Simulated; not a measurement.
# Br4Be2SrO6GeTe, a composed functional: a self-consistent calculation at fixed positions

Program: an electronic-structure code (development build), plane waves with its own PAW datasets. The cell is a stack of two films. It was generated, and needn't be a real material.

## Input

Lengths are in Å, energies in eV and positions fractional. Keys for the starting density, mixing and convergence are left out.

```yaml
crystal:
  lattice:
    - [6.802426, -0.014686, 0.006161]
    - [-2.007472, 4.760358, 0.037935]
    - [0.008012, 0.073608, 8.995443]
  atoms:
    - { symbol: Br, position: [0.759247, 0.837911, 0.462909] }
    - { symbol: Br, position: [0.211039, 0.572619, 0.356875] }
    - { symbol: Br, position: [0.95997, 0.940671, 0.058973] }
    - { symbol: Br, position: [0.575265, 0.254663, 0.237668] }
    - { symbol: Be, position: [0.485856, 0.957633, 0.413477] }
    - { symbol: Be, position: [0.481187, 0.454838, 0.405825] }
    - { symbol: Sr, position: [0.626448, 0.806842, 0.777682] }
    - { symbol: O, position: [0.959766, 0.171394, 0.755752] }
    - { symbol: O, position: [0.05847, 0.71181, 0.662523] }
    - { symbol: O, position: [0.823568, 0.529668, 0.899965] }
    - { symbol: O, position: [0.188066, 0.894068, 0.906618] }
    - { symbol: O, position: [0.280227, 0.449697, 0.807415] }
    - { symbol: O, position: [0.435632, 0.086663, 0.657715] }
    - { symbol: Ge, position: [0.062013, 0.519237, 0.845051] }
    - { symbol: Te, position: [0.188532, 0.089174, 0.71688] }
kpoints:
  mp_grid: { grid: [3, 4, 2], shift: [0.0, 0.0, 0.5] }
magnetization:
  spin_polarized: false
scf:
  occupations: { method: fermi_dirac }
  lower_state_search: "off"
hamiltonian:
  pseudopotentials: { kind: paw }
  xc: { exchange: r2scan, correlation: pbesol }
basis:
  ecutwfc: 500
```

## Result

- Free energy: -29676.0164 eV per cell, -1978.4011 eV per atom (its zero depends on the PAW datasets)
- Energy extrapolated to zero smearing: -29675.9371 eV per cell
- Valence electrons: 108
- k-points at the start of the run: 12
- Spin: not polarised

Electrons near each atom are the smooth valence density's integral over a sphere (radii in Å: Br 1.40, Be 1.31, Sr 1.40, O 0.95, Ge 1.40, Te 1.40). The spheres may overlap, only waves up to 11 Å⁻¹ are summed, and the values aren't ionic charges.

| Atom | Electrons |
|---|---|
| Br 1 | 6.22 |
| Br 2 | 6.17 |
| Br 3 | 6.07 |
| Br 4 | 6.23 |
| Be 5 | 1.97 |
| Be 6 | 2.01 |
| Sr 7 | 8.09 |
| O 8 | 5.99 |
| O 9 | 5.86 |
| O 10 | 5.74 |
| O 11 | 5.81 |
| O 12 | 6.01 |
| O 13 | 5.83 |
| Ge 14 | 15.15 |
| Te 15 | 15.73 |

Long-wave Fourier components of the smooth valence density, as its integral over the cell times exp(-iG·r), in electrons:

| h k l | d, Å | Re | Im |
|---|---|---|---|
| 0 0 1 | 8.995 | 5.17 | 45.2 |
| 1 0 0 | 6.262 | 19.9 | -16.2 |
| 1 0 1 | 5.159 | 30.1 | 19.5 |
| 1 0 -1 | 5.120 | -3.94 | -18.0 |
| 1 -1 0 | 4.795 | 0.38 | -6.18 |
| 0 1 0 | 4.755 | 3.55 | 4.92 |
| 0 0 2 | 4.497 | -28.9 | 16.5 |
| 1 -1 -1 | 4.250 | -4.58 | -4.29 |
| 0 1 1 | 4.233 | -8.66 | 4.31 |
| 1 -1 1 | 4.213 | -2.36 | -1.64 |
| 0 1 -1 | 4.176 | -7.26 | -2.75 |
| 1 0 2 | 3.667 | -0.05 | 20.5 |
| 1 0 -2 | 3.639 | -1.68 | 6.34 |
| 1 -1 -2 | 3.298 | 11.6 | 5.96 |

This state isn't known to be the ground state.
